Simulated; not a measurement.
# Ga2Ca2N4Ag2Br2H6, PBE: a self-consistent calculation at fixed positions

Program: an electronic-structure code (development build), plane waves with its own PAW datasets. The cell is a stack of two films. It was generated, and needn't be a real material.

## Input

Lengths are in Å, energies in eV and positions fractional. Keys for the starting density, mixing and convergence are left out.

```yaml
crystal:
  lattice:
    - [7.027294, -0.071818, 0.078628]
    - [-0.309328, 4.04717, -0.009605]
    - [0.108435, -0.016806, 10.320955]
  atoms:
    - { symbol: Ga, position: [0.254073, 0.441729, 0.087364] }
    - { symbol: Ga, position: [0.082436, 0.956392, 0.266757] }
    - { symbol: Ca, position: [0.817287, 0.47112, 0.08489] }
    - { symbol: Ca, position: [0.522089, 0.953744, 0.263482] }
    - { symbol: "N", position: [0.497075, 0.443687, 0.093509] }
    - { symbol: "N", position: [0.848567, 0.955919, 0.270353] }
    - { symbol: Ag, position: [0.62521, 0.918078, 0.827355] }
    - { symbol: Ag, position: [0.54895, 0.559883, 0.523745] }
    - { symbol: Br, position: [0.363661, 0.290508, 0.829239] }
    - { symbol: Br, position: [0.822013, 0.207014, 0.518438] }
    - { symbol: "N", position: [0.91498, 0.695167, 0.826583] }
    - { symbol: "N", position: [0.281519, 0.788517, 0.522583] }
    - { symbol: H, position: [0.03327, 0.86584, 0.827906] }
    - { symbol: H, position: [0.147752, 0.587683, 0.531209] }
    - { symbol: H, position: [0.897838, 0.575625, 0.914602] }
    - { symbol: H, position: [0.269543, 0.914448, 0.609224] }
    - { symbol: H, position: [0.278786, 0.925519, 0.438374] }
    - { symbol: H, position: [0.901476, 0.568668, 0.738721] }
kpoints:
  mp_grid: { grid: [3, 5, 2], shift: [0.5, 0.5, 0.5] }
magnetization:
  spin_polarized: false
scf:
  occupations: { method: fermi_dirac }
  lower_state_search: "off"
hamiltonian:
  pseudopotentials: { kind: paw }
  xc: pbe
basis:
  ecutwfc: 420
```

## Result

- Free energy: -33580.0888 eV per cell, -1865.5605 eV per atom (its zero depends on the PAW datasets)
- Energy extrapolated to zero smearing: -33580.0845 eV per cell
- Valence electrons: 124
- k-points at the start of the run: 15
- Spin: not polarised

Electrons near each atom are the smooth valence density's integral over a sphere (radii in Å: Ga 1.40, Ca 1.40, N 1.02, Ag 1.40, Br 1.40, H 0.66). The spheres may overlap, only waves up to 11 Å⁻¹ are summed, and the values aren't ionic charges.

| Atom | Electrons |
|---|---|
| Ga 1 | 12.56 |
| Ga 2 | 12.79 |
| Ca 3 | 8.57 |
| Ca 4 | 8.51 |
| N 5 | 4.87 |
| N 6 | 4.91 |
| Ag 7 | 17.97 |
| Ag 8 | 18.04 |
| Br 9 | 6.11 |
| Br 10 | 6.07 |
| N 11 | 5.40 |
| N 12 | 5.30 |
| H 13 | 0.91 |
| H 14 | 0.68 |
| H 15 | 0.97 |
| H 16 | 0.92 |
| H 17 | 0.94 |
| H 18 | 0.89 |

Long-wave Fourier components of the smooth valence density, as its integral over the cell times exp(-iG·r), in electrons:

| h k l | d, Å | Re | Im |
|---|---|---|---|
| 0 0 1 | 10.319 | 3.31 | -7.73 |
| 1 0 0 | 7.000 | -21.6 | 9.73 |
| 1 0 1 | 5.851 | -5.49 | -16.6 |
| 1 0 -1 | 5.736 | 20.2 | 12.1 |
| 0 0 2 | 5.160 | -1.67 | -1.46 |
| 1 0 2 | 4.196 | -23.3 | -3.75 |
| 1 0 -2 | 4.112 | -1.40 | -2.85 |
| 0 1 0 | 4.044 | -1.20 | 13.9 |
| 0 1 -1 | 3.769 | 2.00 | -5.64 |
| 0 1 1 | 3.761 | -9.14 | -11.0 |
| 1 -1 0 | 3.640 | 14.2 | 9.73 |
| 2 0 0 | 3.500 | 6.07 | -11.2 |
| 1 -1 1 | 3.448 | -10.3 | -2.29 |
| 0 0 3 | 3.440 | -37.0 | 5.86 |

This state isn't known to be the ground state.
